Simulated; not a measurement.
# RhMg2F6, PBE: a self-consistent calculation at fixed positions

Program: an electronic-structure code (development build), plane waves with its own PAW datasets. The cell is a crystal's, with a point defect. It was generated, and needn't be a real material.

## Input

Lengths are in Å, energies in eV and positions fractional. Keys for the starting density, mixing and convergence are left out.

```yaml
crystal:
  lattice:
    - [3.582898, -0.048173, -3.632959]
    - [-0.039242, 3.544761, 0.008932]
    - [3.543686, -0.03031, 3.593746]
  atoms:
    - { symbol: Rh, position: [0.001356, 0.500774, 0.504489] }
    - { symbol: Mg, position: [0.983238, 0.018855, 0.997873] }
    - { symbol: Mg, position: [0.512101, 0.965348, 0.459845] }
    - { symbol: F, position: [0.268826, 0.990037, 0.228494] }
    - { symbol: F, position: [0.707848, 0.992727, 0.721998] }
    - { symbol: F, position: [0.002378, 0.513378, 0.004808] }
    - { symbol: F, position: [0.493943, 0.53023, 0.504071] }
    - { symbol: F, position: [0.248261, 0.97728, 0.7292] }
    - { symbol: F, position: [0.778752, 0.017759, 0.2812] }
kpoints:
  mp_grid: { grid: [4, 5, 4], shift: [0.5, 0.5, 0.0] }
magnetization:
  spin_polarized: false
scf:
  occupations: { method: fermi_dirac }
  lower_state_search: "off"
hamiltonian:
  pseudopotentials: { kind: paw }
  xc: pbe
basis:
  ecutwfc: 420
```

## Result

- Free energy: -15100.2775 eV per cell, -1677.8086 eV per atom (its zero depends on the PAW datasets)
- Energy extrapolated to zero smearing: -15100.0920 eV per cell
- Valence electrons: 79
- k-points at the start of the run: 40
- Spin: not polarised

Electrons near each atom are the smooth valence density's integral over a sphere (radii in Å: Rh 1.40, Mg 1.40, F 0.96). The spheres may overlap, only waves up to 11 Å⁻¹ are summed, and the values aren't ionic charges.

| Atom | Electrons |
|---|---|
| Rh 1 | 15.56 |
| Mg 2 | 11.61 |
| Mg 3 | 14.19 |
| F 4 | 6.84 |
| F 5 | 6.84 |
| F 6 | 6.82 |
| F 7 | 6.87 |
| F 8 | 6.72 |
| F 9 | 6.87 |

Long-wave Fourier components of the smooth valence density, as its integral over the cell times exp(-iG·r), in electrons:

| h k l | d, Å | Re | Im |
|---|---|---|---|
| 1 0 0 | 5.101 | 12.7 | 0.75 |
| 0 0 1 | 5.046 | -16.1 | -1.60 |
| 1 0 -1 | 3.613 | 14.8 | -1.90 |
| 1 0 1 | 3.562 | 15.0 | -1.53 |
| 0 1 0 | 3.544 | 14.9 | 3.26 |
| 1 -1 0 | 2.937 | -12.9 | 4.53 |
| 0 1 -1 | 2.917 | 9.49 | -1.01 |
| 1 1 0 | 2.885 | -9.80 | -1.65 |
| 0 1 1 | 2.884 | 7.66 | -4.82 |
| 2 0 0 | 2.551 | 13.4 | 0.76 |
| 1 -1 1 | 2.541 | 12.4 | -3.22 |
| 1 -1 -1 | 2.536 | 11.5 | -4.29 |
| 1 1 -1 | 2.524 | 12.3 | 0.29 |
| 0 0 2 | 2.523 | 12.6 | -0.10 |

This state isn't known to be the ground state.
